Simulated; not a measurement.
# Pt6Al2Fe, PBE: a self-consistent calculation at fixed positions

Program: an electronic-structure code (development build), plane waves with its own PAW datasets. The cell is a known structure type with other elements put in, then strained and with its atoms displaced. It was generated, and needn't be a real material.

## Input

Lengths are in Å, energies in eV and positions fractional. Keys for the starting density, mixing and convergence are left out.

```yaml
crystal:
  lattice:
    - [7.511757, 0.082459, 0.000895]
    - [-3.684467, 6.640195, -0.101689]
    - [0.00038, -0.049595, 3.292824]
  atoms:
    - { symbol: Pt, position: [0.215457, 0.970811, 0.490763] }
    - { symbol: Pt, position: [0.774635, 0.739344, 0.522288] }
    - { symbol: Pt, position: [0.042821, 0.2678, 0.456284] }
    - { symbol: Al, position: [0.338686, 0.658805, 0.42322] }
    - { symbol: Al, position: [0.654592, 0.322078, 0.508947] }
    - { symbol: Fe, position: [0.988557, 0.962401, 0.973958] }
    - { symbol: Pt, position: [0.606046, 0.994834, 0.996855] }
    - { symbol: Pt, position: [0.404624, 0.428879, 0.012205] }
    - { symbol: Pt, position: [0.991436, 0.61143, 0.985001] }
kpoints:
  mp_grid: { grid: [3, 3, 6], shift: [0.5, 0.0, 0.5] }
magnetization:
  spin_polarized: false
scf:
  occupations: { method: gaussian, width: 0.0976 }
  lower_state_search: "off"
hamiltonian:
  pseudopotentials: { kind: paw }
  xc: pbe
basis:
  ecutwfc: 420
```

## Result

- Free energy: -80692.9200 eV per cell, -8965.8800 eV per atom (its zero depends on the PAW datasets)
- Energy extrapolated to zero smearing: -80692.8940 eV per cell
- Valence electrons: 130
- k-points at the start of the run: 27
- Spin: not polarised

Electrons near each atom are the smooth valence density's integral over a sphere (radii in Å: Pt 1.40, Al 1.40, Fe 1.40). The spheres may overlap, only waves up to 11 Å⁻¹ are summed, and the values aren't ionic charges.

| Atom | Electrons |
|---|---|
| Pt 1 | 16.91 |
| Pt 2 | 16.99 |
| Pt 3 | 16.70 |
| Al 4 | 2.04 |
| Al 5 | 1.77 |
| Fe 6 | 16.28 |
| Pt 7 | 16.65 |
| Pt 8 | 16.82 |
| Pt 9 | 16.80 |

Long-wave Fourier components of the smooth valence density, as its integral over the cell times exp(-iG·r), in electrons:

| h k l | d, Å | Re | Im |
|---|---|---|---|
| 0 1 0 | 6.678 | 14.5 | 10.3 |
| 1 0 0 | 6.608 | 24.0 | -1.37 |
| 1 -1 0 | 6.487 | 23.2 | -4.22 |
| 1 1 0 | 3.867 | -13.0 | 8.02 |
| 1 -2 0 | 3.794 | -25.5 | -4.56 |
| 2 -1 0 | 3.755 | -3.54 | -11.5 |
| 0 2 0 | 3.339 | 19.2 | 9.00 |
| 2 0 0 | 3.304 | 18.4 | -4.88 |
| 0 0 1 | 3.292 | 11.2 | -0.17 |
| 2 -2 0 | 3.243 | 12.2 | -2.30 |
| 0 1 -1 | 2.989 | 0.99 | 1.29 |
| 1 0 -1 | 2.963 | -5.09 | 3.87 |
| 1 -1 1 | 2.954 | -2.57 | 3.39 |
| 1 0 1 | 2.930 | -12.6 | 5.42 |

This state isn't known to be the ground state.
